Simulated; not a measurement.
# Li3TbBi2, r2SCAN: a self-consistent calculation at fixed positions

Program: an electronic-structure code (development build), plane waves with its own PAW datasets. The cell is strained, with displaced atoms. It was generated, and needn't be a real material.

## Input

Lengths are in Å, energies in eV and positions fractional. Keys for the starting density, mixing and convergence are left out.

```yaml
crystal:
  lattice:
    - [4.743084, 0.004662, 0.02053]
    - [-2.367505, 4.147241, 0.00564]
    - [0.032502, 0.029075, 7.481702]
  atoms:
    - { symbol: Li, position: [0.32522, 0.662763, 0.649715] }
    - { symbol: Li, position: [0.699704, 0.346648, 0.340235] }
    - { symbol: Li, position: [0.021674, 0.06731, 0.46286] }
    - { symbol: Tb, position: [0.007699, 0.015342, 0.999117] }
    - { symbol: Bi, position: [0.298621, 0.629755, 0.236758] }
    - { symbol: Bi, position: [0.683523, 0.351995, 0.763114] }
kpoints:
  mp_grid: { grid: [5, 4, 3], shift: [0.5, 0.0, 0.5] }
magnetization:
  spin_polarized: false
scf:
  occupations: { method: fermi_dirac, width: 0.0125 }
  lower_state_search: standard
hamiltonian:
  pseudopotentials: { kind: paw }
  xc: r2scan
basis:
  ecutwfc: 500
```

## Result

- Free energy: -35393.2910 eV per cell, -5898.8818 eV per atom (its zero depends on the PAW datasets)
- Energy extrapolated to zero smearing: -35393.2910 eV per cell
- Valence electrons: 58
- k-points at the start of the run: 31
- Spin: not polarised

Electrons near each atom are the smooth valence density's integral over a sphere (radii in Å: Li 1.40, Tb 1.40, Bi 1.40). The spheres may overlap, only waves up to 11 Å⁻¹ are summed, and the values aren't ionic charges.

| Atom | Electrons |
|---|---|
| Li 1 | 2.62 |
| Li 2 | 2.69 |
| Li 3 | 2.47 |
| Tb 4 | 16.69 |
| Bi 5 | 13.05 |
| Bi 6 | 13.01 |

Long-wave Fourier components of the smooth valence density, as its integral over the cell times exp(-iG·r), in electrons:

| h k l | d, Å | Re | Im |
|---|---|---|---|
| 0 0 1 | 7.481 | 13.8 | -0.59 |
| 0 1 0 | 4.149 | -0.03 | -2.96 |
| 1 0 0 | 4.121 | 7.06 | -1.27 |
| 1 -1 0 | 4.114 | 3.32 | 1.43 |
| 0 0 2 | 3.741 | -5.71 | 0.97 |
| 0 1 1 | 3.641 | 23.2 | -0.01 |
| 1 0 1 | 3.627 | -3.26 | -2.00 |
| 0 1 -1 | 3.617 | -0.04 | -1.25 |
| 1 -1 1 | 3.611 | 25.7 | -0.29 |
| 1 -1 -1 | 3.600 | -2.18 | 0.15 |
| 1 0 -1 | 3.593 | 26.1 | 1.24 |
| 0 1 2 | 2.789 | 27.1 | -0.10 |
| 1 0 2 | 2.786 | 12.8 | 0.36 |
| 1 -1 2 | 2.773 | 24.5 | 1.85 |

This state isn't known to be the ground state.
